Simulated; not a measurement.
# TeC2AlBe, r2SCAN: a self-consistent calculation at fixed positions

Program: an electronic-structure code (development build), plane waves with its own PAW datasets. The cell is a crystal's, with a point defect. It was generated, and needn't be a real material.

## Input

Lengths are in Å, energies in eV and positions fractional. Keys for the starting density, mixing and convergence are left out.

```yaml
crystal:
  lattice:
    - [3.393861, 0.010067, 0.017877]
    - [0.009965, 3.339487, -0.04998]
    - [0.025367, -0.071644, 4.878667]
  atoms:
    - { symbol: Te, position: [0.518124, 6.9e-05, 0.126285] }
    - { symbol: C, position: [0.995813, 0.00744, 0.879362] }
    - { symbol: C, position: [0.99303, 0.504322, 0.622079] }
    - { symbol: Al, position: [0.535328, 0.507908, 0.400751] }
    - { symbol: Be, position: [0.084013, 0.941692, 0.521236] }
kpoints:
  mp_grid: { grid: [5, 5, 4], shift: [0.5, 0.0, 0.5] }
magnetization:
  spin_polarized: false
scf:
  occupations: { method: fermi_dirac }
  lower_state_search: "off"
hamiltonian:
  pseudopotentials: { kind: paw }
  xc: r2scan
basis:
  ecutwfc: 500
```

## Result

- Free energy: -8120.5750 eV per cell, -1624.1150 eV per atom (its zero depends on the PAW datasets)
- Energy extrapolated to zero smearing: -8120.5475 eV per cell
- Valence electrons: 29
- k-points at the start of the run: 50
- Spin: not polarised

Electrons near each atom are the smooth valence density's integral over a sphere (radii in Å: Te 1.40, C 1.06, Al 1.40, Be 1.31). The spheres may overlap, only waves up to 11 Å⁻¹ are summed, and the values aren't ionic charges.

| Atom | Electrons |
|---|---|
| Te 1 | 15.02 |
| C 2 | 3.82 |
| C 3 | 3.91 |
| Al 4 | 3.79 |
| Be 5 | 3.47 |

Long-wave Fourier components of the smooth valence density, as its integral over the cell times exp(-iG·r), in electrons:

| h k l | d, Å | Re | Im |
|---|---|---|---|
| 0 0 1 | 4.877 | 6.19 | -5.35 |
| 1 0 0 | 3.394 | -5.07 | 1.13 |
| 0 1 0 | 3.338 | 10.0 | 0.30 |
| 1 0 1 | 2.800 | -5.64 | 10.5 |
| 0 1 -1 | 2.794 | 9.14 | 5.66 |
| 1 0 -1 | 2.772 | -6.99 | -8.68 |
| 0 1 1 | 2.717 | 8.89 | -6.26 |
| 0 0 2 | 2.438 | 0.38 | -7.64 |
| 1 1 0 | 2.387 | -7.00 | 0.72 |
| 1 -1 0 | 2.373 | -7.13 | 0.54 |
| 1 -1 1 | 2.158 | -1.98 | 5.63 |
| 1 1 -1 | 2.156 | -3.23 | -4.24 |
| 1 1 1 | 2.133 | -2.05 | 5.22 |
| 1 -1 -1 | 2.110 | -3.04 | -3.81 |

This state isn't known to be the ground state.
